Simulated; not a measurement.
# SnMnF6, PBE with spin-orbit coupling: a self-consistent calculation at fixed positions

Program: an electronic-structure code (development build), plane waves with its own PAW datasets. The cell matches entry 1537431 of the Crystallography Open Database, at 1.009 times its volume per atom.

## Input

Lengths are in Å, energies in eV and positions fractional. Keys for the starting density, mixing and convergence are left out.

```yaml
crystal:
  lattice:
    - [2.71341, 4.699757, 0.0]
    - [-2.71341, 4.699757, 0.0]
    - [0.0, -3.133171, 4.72665]
  atoms:
    - { symbol: Sn, position: [0.0, 0.0, 0.0] }
    - { symbol: Mn, position: [0.5, 0.5, 0.5], spin: 4.5, spin_axis: [0.5, 0.86603, 0.0] }
    - { symbol: F, position: [0.421, 0.809, 0.249] }
    - { symbol: F, position: [0.019, 0.421, 0.249] }
    - { symbol: F, position: [0.809, 0.019, 0.249] }
    - { symbol: F, position: [0.579, 0.191, 0.751] }
    - { symbol: F, position: [0.981, 0.579, 0.751] }
    - { symbol: F, position: [0.191, 0.981, 0.751] }
kpoints:
  mp_grid: { grid: [4, 4, 4], shift: [0.0, 0.0, 0.5] }
magnetization:
  noncollinear: true
  spin_orbit: true
scf:
  occupations: { method: cold, width: 0.096 }
hamiltonian:
  pseudopotentials: { kind: paw_fr }
  xc: pbe
basis:
  ecutwfc: 420
```

## Result

- Free energy: -14776.5459 eV per cell, -1847.0682 eV per atom (its zero depends on the PAW datasets)
- Energy extrapolated to zero smearing: -14776.5459 eV per cell
- Valence electrons: 71
- k-points at the start of the run: 32
- Spin: spinor wavefunctions
- Total spin moment of the cell: about (2.5, 4.3, 0.0) μB

Electrons near each atom are the smooth valence density's integral over a sphere (radii in Å: Sn 1.40, Mn 1.40, F 0.96). The spheres may overlap, only waves up to 11 Å⁻¹ are summed, and the values aren't ionic charges. The spin moments are the program's own, under a smooth weight round each atom that overlaps its neighbours', so an atom can show some of a neighbour's spin and they needn't add up to the total.

| Atom | Electrons | Spin moment (x, y, z), μB |
|---|---|---|
| Sn 1 | 12.42 | 0.00, 0.01, 0.00 |
| Mn 2 | 13.33 | 2.18, 3.78, 0.00 |
| F 3 | 6.67 | 0.02, 0.04, 0.00 |
| F 4 | 6.67 | 0.02, 0.04, 0.00 |
| F 5 | 6.67 | 0.02, 0.04, 0.00 |
| F 6 | 6.67 | 0.02, 0.04, 0.00 |
| F 7 | 6.67 | 0.02, 0.04, 0.00 |
| F 8 | 6.67 | 0.02, 0.04, 0.00 |

Long-wave Fourier components of the smooth valence density, as its integral over the cell times exp(-iG·r), in electrons:

| h k l | d, Å | Re | Im |
|---|---|---|---|
| 0 0 1 | 4.727 | -1.53 | 0.00 |
| 0 1 0 | 4.461 | 4.22 | 0.00 |
| 1 0 0 | 4.461 | 4.22 | 0.00 |
| 1 1 -1 | 4.461 | 4.22 | 0.00 |
| 0 1 -1 | 3.917 | 16.9 | 0.00 |
| 1 0 -1 | 3.917 | 16.9 | 0.00 |
| 1 1 0 | 3.917 | 16.9 | 0.00 |
| 0 1 1 | 2.830 | 21.1 | 0.00 |
| 1 0 1 | 2.830 | 21.1 | 0.00 |
| 1 1 -2 | 2.830 | 21.1 | 0.00 |
| 1 -1 0 | 2.713 | 3.30 | 0.00 |
| 1 2 -1 | 2.713 | 3.30 | 0.00 |
| 2 1 -1 | 2.713 | 3.30 | 0.00 |
| 0 1 -2 | 2.428 | -7.00 | 0.00 |

This state isn't known to be the ground state.
